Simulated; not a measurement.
# Bi2Cl3Cu2S2, PBE: a self-consistent calculation at fixed positions

Program: an electronic-structure code (development build), plane waves with its own PAW datasets. The cell is a crystal's, with a point defect. It was generated, and needn't be a real material.

## Input

Lengths are in Å, energies in eV and positions fractional. Keys for the starting density, mixing and convergence are left out.

```yaml
crystal:
  lattice:
    - [4.07123, -0.044496, 0.005589]
    - [2.107287, -6.505624, 0.030276]
    - [-0.012106, 0.036956, -8.631462]
  atoms:
    - { symbol: Bi, position: [0.304761, 0.401703, 0.756769] }
    - { symbol: Bi, position: [0.722665, 0.601858, 0.24923] }
    - { symbol: Cl, position: [0.341504, 0.290037, 0.443404] }
    - { symbol: Cl, position: [0.662715, 0.703691, 0.93807] }
    - { symbol: Cl, position: [0.637938, 0.71013, 0.573893] }
    - { symbol: Cu, position: [0.011296, 0.995801, 0.49591] }
    - { symbol: Cu, position: [0.013642, 0.987254, 0.983792] }
    - { symbol: S, position: [0.924089, 0.119227, 0.750973] }
    - { symbol: S, position: [0.049157, 0.887525, 0.236547] }
kpoints:
  mp_grid: { grid: [5, 3, 2], shift: [0.5, 0.0, 0.0] }
magnetization:
  spin_polarized: false
scf:
  occupations: { method: fermi_dirac }
  lower_state_search: "off"
hamiltonian:
  pseudopotentials: { kind: paw }
  xc: pbe
basis:
  ecutwfc: 420
```

## Result

- Free energy: -43089.3054 eV per cell, -4787.7006 eV per atom (its zero depends on the PAW datasets)
- Energy extrapolated to zero smearing: -43089.2556 eV per cell
- Valence electrons: 101
- k-points at the start of the run: 16
- Spin: not polarised

Electrons near each atom are the smooth valence density's integral over a sphere (radii in Å: Bi 1.40, Cl 1.28, Cu 1.40, S 1.32). The spheres may overlap, only waves up to 11 Å⁻¹ are summed, and the values aren't ionic charges.

| Atom | Electrons |
|---|---|
| Bi 1 | 12.58 |
| Bi 2 | 12.57 |
| Cl 3 | 6.16 |
| Cl 4 | 6.18 |
| Cl 5 | 6.16 |
| Cu 6 | 18.29 |
| Cu 7 | 18.46 |
| S 8 | 5.37 |
| S 9 | 5.31 |

Long-wave Fourier components of the smooth valence density, as its integral over the cell times exp(-iG·r), in electrons:

| h k l | d, Å | Re | Im |
|---|---|---|---|
| 0 0 1 | 8.631 | -4.84 | 4.48 |
| 0 1 0 | 6.482 | 17.9 | 7.75 |
| 0 1 -1 | 5.204 | -12.4 | 5.78 |
| 0 1 1 | 5.162 | 14.0 | 6.31 |
| 0 0 2 | 4.316 | 14.1 | 7.13 |
| 1 1 0 | 3.908 | 22.9 | -3.52 |
| 1 0 0 | 3.859 | 25.7 | 2.10 |
| 0 1 -2 | 3.606 | 34.5 | 1.61 |
| 0 1 2 | 3.578 | 42.1 | 6.15 |
| 1 1 -1 | 3.567 | 13.3 | -3.55 |
| 1 1 1 | 3.553 | -8.51 | 0.07 |
| 1 0 1 | 3.523 | 13.6 | 1.42 |
| 1 0 -1 | 3.523 | -8.34 | 4.97 |
| 0 2 0 | 3.241 | 25.6 | 0.92 |

This state isn't known to be the ground state.
